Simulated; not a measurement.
# Dy2O2Br2, a composed functional: a self-consistent calculation at fixed positions

Program: an electronic-structure code (development build), plane waves with its own PAW datasets. The cell is a known structure type with other elements put in, at an estimated volume. It was generated, and needn't be a real material.

## Input

Lengths are in Å, energies in eV and positions fractional. Keys for the starting density, mixing and convergence are left out.

```yaml
crystal:
  lattice:
    - [3.952015, 0.0, 0.0]
    - [0.0, 3.952015, 0.0]
    - [0.0, 0.0, 7.495743]
  atoms:
    - { symbol: Dy, position: [0.0, 0.5, 0.16], spin: 5.0 }
    - { symbol: Dy, position: [0.5, 0.0, 0.84], spin: -5.0 }
    - { symbol: O, position: [0.0, 0.0, 0.0] }
    - { symbol: O, position: [0.5, 0.5, 0.0] }
    - { symbol: Br, position: [0.0, 0.5, 0.64] }
    - { symbol: Br, position: [0.5, 0.0, 0.36] }
kpoints:
  mp_grid: { grid: [5, 5, 3], shift: [0, 0, 0] }
magnetization:
  spin_polarized: true
scf:
  occupations: { method: fermi_dirac }
hamiltonian:
  pseudopotentials: { kind: paw }
  xc: { preset: r2scan0, exx: 0.319 }
basis:
  ecutwfc: 500
```

## Result

- Free energy: -27962.7638 eV per cell, -4660.4606 eV per atom (its zero depends on the PAW datasets)
- Energy extrapolated to zero smearing: -27962.7638 eV per cell
- Valence electrons: 66
- k-points at the start of the run: 12
- Spin: collinear
- Total spin moment of the cell: about 0.0 μB

Electrons near each atom are the smooth valence density's integral over a sphere (radii in Å: Dy 1.40, O 0.95, Br 1.40). The spheres may overlap, only waves up to 11 Å⁻¹ are summed, and the values aren't ionic charges. The spin moments are the program's own, from other spheres that don't overlap.

| Atom | Electrons | Spin moment, μB |
|---|---|---|
| Dy 1 | 17.62 | 4.97 |
| Dy 2 | 17.62 | -4.97 |
| O 3 | 5.78 | 0.00 |
| O 4 | 5.78 | 0.00 |
| Br 5 | 6.19 | 0.01 |
| Br 6 | 6.19 | -0.01 |

Long-wave Fourier components of the smooth valence density, as its integral over the cell times exp(-iG·r), in electrons:

| h k l | d, Å | Re | Im |
|---|---|---|---|
| 0 0 1 | 7.496 | 23.3 | 0.00 |
| 0 0 2 | 3.748 | -3.22 | 0.00 |
| 0 1 1 | 3.496 | 0.00 | 17.4 |
| 0 1 -1 | 3.496 | 0.00 | -17.4 |
| 1 0 1 | 3.496 | 0.00 | -17.4 |
| 1 0 -1 | 3.496 | 0.00 | 17.4 |
| 1 1 0 | 2.795 | -19.9 | 0.00 |
| 1 -1 0 | 2.795 | -19.9 | 0.00 |
| 0 1 2 | 2.720 | 0.00 | 25.6 |
| 0 1 -2 | 2.720 | 0.00 | -25.6 |
| 1 0 2 | 2.720 | 0.00 | -25.6 |
| 1 0 -2 | 2.720 | 0.00 | 25.6 |
| 1 1 1 | 2.618 | -0.99 | 0.00 |
| 1 1 -1 | 2.618 | -0.99 | 0.00 |

This state isn't known to be the ground state. A hybrid can settle in a wrong state on a partly filled d or f shell, so these values are doubtful.
